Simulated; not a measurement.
# Se6Gd2Ba2Cu2, PBE: a self-consistent calculation at fixed positions

Program: an electronic-structure code (development build), plane waves with its own PAW datasets. The cell is a known structure type with other elements put in, then strained and with its atoms displaced. It was generated, and needn't be a real material.

## Input

Lengths are in Å, energies in eV and positions fractional. Keys for the starting density, mixing and convergence are left out.

```yaml
crystal:
  lattice:
    - [4.351131, 0.119057, 0.017284]
    - [1.977193, -6.884312, -0.239601]
    - [-0.04373, -0.376963, -10.469042]
  atoms:
    - { symbol: Se, position: [0.355489, 0.282509, 0.916408] }
    - { symbol: Se, position: [0.691088, 0.698811, 0.472673] }
    - { symbol: Se, position: [0.631932, 0.750149, 0.048183] }
    - { symbol: Se, position: [0.395138, 0.257748, 0.535968] }
    - { symbol: Gd, position: [0.072406, 0.973948, 0.980153] }
    - { symbol: Gd, position: [0.015541, 0.971688, 0.488668] }
    - { symbol: Ba, position: [0.754284, 0.449449, 0.757077] }
    - { symbol: Ba, position: [0.252986, 0.515778, 0.256068] }
    - { symbol: Se, position: [0.088183, 0.809769, 0.773476] }
    - { symbol: Se, position: [0.842965, 0.195802, 0.244894] }
    - { symbol: Cu, position: [0.449881, 0.047253, 0.751178] }
    - { symbol: Cu, position: [0.517161, 0.933311, 0.232614] }
kpoints:
  mp_grid: { grid: [4, 3, 2], shift: [0.5, 0.5, 0.5] }
magnetization:
  spin_polarized: false
scf:
  occupations: { method: fermi_dirac }
  lower_state_search: "off"
hamiltonian:
  pseudopotentials: { kind: paw }
  xc: pbe
basis:
  ecutwfc: 420
```

## Result

- Free energy: -76630.1010 eV per cell, -6385.8417 eV per atom (its zero depends on the PAW datasets)
- Energy extrapolated to zero smearing: -76629.2317 eV per cell
- Valence electrons: 190
- k-points at the start of the run: 12
- Spin: not polarised

Electrons near each atom are the smooth valence density's integral over a sphere (radii in Å: Se 1.40, Gd 1.40, Ba 1.40, Cu 1.40). The spheres may overlap, only waves up to 11 Å⁻¹ are summed, and the values aren't ionic charges.

| Atom | Electrons |
|---|---|
| Se 1 | 15.16 |
| Se 2 | 15.04 |
| Se 3 | 15.17 |
| Se 4 | 15.01 |
| Gd 5 | 16.00 |
| Gd 6 | 15.79 |
| Ba 7 | 7.41 |
| Ba 8 | 7.36 |
| Se 9 | 15.15 |
| Se 10 | 15.04 |
| Cu 11 | 18.38 |
| Cu 12 | 18.30 |

Long-wave Fourier components of the smooth valence density, as its integral over the cell times exp(-iG·r), in electrons:

| h k l | d, Å | Re | Im |
|---|---|---|---|
| 0 0 1 | 10.449 | 2.70 | 4.84 |
| 0 1 0 | 6.923 | 51.5 | 5.05 |
| 0 1 1 | 5.970 | 10.7 | 5.54 |
| 0 1 -1 | 5.590 | 0.25 | 2.48 |
| 0 0 2 | 5.224 | -1.80 | 9.26 |
| 0 1 2 | 4.321 | -3.35 | 7.86 |
| 1 0 0 | 4.214 | -20.5 | -2.89 |
| 1 1 0 | 4.082 | -16.6 | 0.24 |
| 0 1 -2 | 4.034 | -14.3 | 9.73 |
| 1 0 -1 | 3.945 | -27.9 | -10.5 |
| 1 0 1 | 3.872 | 24.0 | -6.03 |
| 1 1 1 | 3.823 | -15.6 | -9.36 |
| 1 1 -1 | 3.782 | 16.2 | -3.53 |
| 0 0 3 | 3.483 | -24.7 | 6.21 |

This state isn't known to be the ground state.
